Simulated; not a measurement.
# Be4Se4Cr, r2SCAN: a self-consistent calculation at fixed positions

Program: an electronic-structure code (development build), plane waves with its own PAW datasets. The cell is a crystal's, with a point defect. It was generated, and needn't be a real material.

## Input

Lengths are in Å, energies in eV and positions fractional. Keys for the starting density, mixing and convergence are left out.

```yaml
crystal:
  lattice:
    - [-5.34191, -0.001695, -0.01775]
    - [0.01775, -0.031558, 5.326737]
    - [-2.660385, 5.315434, 2.622936]
  atoms:
    - { symbol: Be, position: [0.9998, 0.993383, 0.986171] }
    - { symbol: Be, position: [0.500652, 0.520064, 0.998728] }
    - { symbol: Be, position: [0.26251, 0.758434, 0.496359] }
    - { symbol: Be, position: [0.763291, 0.256938, 0.504958] }
    - { symbol: Se, position: [0.623898, 0.119796, 0.251447] }
    - { symbol: Se, position: [0.124908, 0.636282, 0.259636] }
    - { symbol: Se, position: [0.882039, 0.876613, 0.74556] }
    - { symbol: Se, position: [0.393031, 0.381476, 0.7598] }
    - { symbol: Cr, position: [0.64345, 0.667234, 0.275276] }
kpoints:
  mp_grid: { grid: [4, 4, 4], shift: [0.5, 0.5, 0.5] }
magnetization:
  spin_polarized: false
scf:
  occupations: { method: cold, width: 0.0679 }
  lower_state_search: "off"
hamiltonian:
  pseudopotentials: { kind: paw }
  xc: r2scan
basis:
  ecutwfc: 500
```

## Result

- Free energy: -25670.7564 eV per cell, -2852.3063 eV per atom (its zero depends on the PAW datasets)
- Energy extrapolated to zero smearing: -25670.7564 eV per cell
- Valence electrons: 86
- k-points at the start of the run: 32
- Spin: not polarised

Electrons near each atom are the smooth valence density's integral over a sphere (radii in Å: Be 1.31, Se 1.40, Cr 1.40). The spheres may overlap, only waves up to 11 Å⁻¹ are summed, and the values aren't ionic charges.

| Atom | Electrons |
|---|---|
| Be 1 | 2.10 |
| Be 2 | 1.94 |
| Be 3 | 2.19 |
| Be 4 | 1.96 |
| Se 5 | 15.34 |
| Se 6 | 15.32 |
| Se 7 | 15.29 |
| Se 8 | 15.26 |
| Cr 9 | 13.74 |

Long-wave Fourier components of the smooth valence density, as its integral over the cell times exp(-iG·r), in electrons:

| h k l | d, Å | Re | Im |
|---|---|---|---|
| 0 0 1 | 5.332 | -2.45 | -11.9 |
| 0 1 0 | 4.788 | -5.11 | 11.7 |
| 1 0 0 | 4.777 | -8.03 | 9.93 |
| 1 0 1 | 4.775 | 8.11 | 5.11 |
| 0 1 1 | 4.743 | 11.3 | 1.72 |
| 1 -1 0 | 3.784 | 10.6 | -0.13 |
| 1 1 1 | 3.759 | -9.06 | 7.62 |
| 1 -1 1 | 3.098 | 4.00 | 34.8 |
| 1 1 0 | 3.085 | 1.18 | 35.2 |
| 1 -1 -1 | 3.075 | -0.31 | -35.1 |
| 1 1 2 | 3.060 | 3.55 | -36.3 |
| 0 1 -1 | 2.973 | -8.24 | -5.86 |
| 1 0 -1 | 2.960 | -6.75 | -6.66 |
| 1 0 2 | 2.958 | 5.83 | -10.2 |

This state isn't known to be the ground state.
